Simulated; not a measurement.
# MnPb2Te4, a composed functional: a self-consistent calculation at fixed positions

Program: an electronic-structure code (development build), plane waves with its own PAW datasets. The cell is a known structure type with other elements put in, then strained and with its atoms displaced. It was generated, and needn't be a real material.

## Input

Lengths are in Å, energies in eV and positions fractional. Keys for the starting density, mixing and convergence are left out.

```yaml
crystal:
  lattice:
    - [2.15459, 3.69986, -0.005084]
    - [-2.127949, 3.684479, 0.053136]
    - [-0.192082, -2.374148, 13.473745]
  atoms:
    - { symbol: Mn, position: [0.030708, 0.019149, 0.996755] }
    - { symbol: Pb, position: [0.475923, 0.385145, 0.270371] }
    - { symbol: Pb, position: [0.541975, 0.629748, 0.723956] }
    - { symbol: Te, position: [0.122016, 0.138966, 0.403974] }
    - { symbol: Te, position: [0.776128, 0.924455, 0.606139] }
    - { symbol: Te, position: [0.30499, 0.26361, 0.871687] }
    - { symbol: Te, position: [0.636701, 0.76471, 0.113524] }
kpoints:
  mp_grid: { grid: [5, 5, 2], shift: [0.5, 0.0, 0.0] }
magnetization:
  spin_polarized: false
scf:
  occupations: { method: fermi_dirac }
  lower_state_search: "off"
hamiltonian:
  pseudopotentials: { kind: paw }
  xc:
    exchange: { pbe: { weight: 1.0, kappa: 0.673, mu: 0.1494 } }
    correlation: lda
basis:
  ecutwfc: 420
```

## Result

- Free energy: -55551.7810 eV per cell, -7935.9687 eV per atom (its zero depends on the PAW datasets)
- Energy extrapolated to zero smearing: -55551.6242 eV per cell
- Valence electrons: 107
- k-points at the start of the run: 26
- Spin: not polarised

Electrons near each atom are the smooth valence density's integral over a sphere (radii in Å: Mn 1.40, Pb 1.40, Te 1.40). The spheres may overlap, only waves up to 11 Å⁻¹ are summed, and the values aren't ionic charges.

| Atom | Electrons |
|---|---|
| Mn 1 | 14.05 |
| Pb 2 | 12.01 |
| Pb 3 | 12.09 |
| Te 4 | 14.10 |
| Te 5 | 14.16 |
| Te 6 | 14.11 |
| Te 7 | 14.12 |

Long-wave Fourier components of the smooth valence density, as its integral over the cell times exp(-iG·r), in electrons:

| h k l | d, Å | Re | Im |
|---|---|---|---|
| 0 0 1 | 13.485 | 8.24 | 2.06 |
| 0 0 2 | 6.743 | 0.55 | -0.62 |
| 0 0 3 | 4.495 | 13.3 | -1.81 |
| 1 0 0 | 3.695 | -7.37 | -0.12 |
| 0 1 0 | 3.687 | 15.5 | -4.18 |
| 1 1 -1 | 3.672 | 4.69 | 0.24 |
| 1 0 -1 | 3.666 | -0.28 | -4.66 |
| 1 1 0 | 3.640 | -2.00 | -6.86 |
| 0 1 -1 | 3.613 | 5.06 | 0.41 |
| 0 1 1 | 3.502 | -4.79 | 3.39 |
| 1 0 1 | 3.469 | -3.58 | -6.26 |
| 1 1 -2 | 3.454 | -5.56 | -7.04 |
| 1 0 -2 | 3.399 | -6.52 | -11.1 |
| 1 1 1 | 3.376 | -5.93 | -7.93 |

This state isn't known to be the ground state.
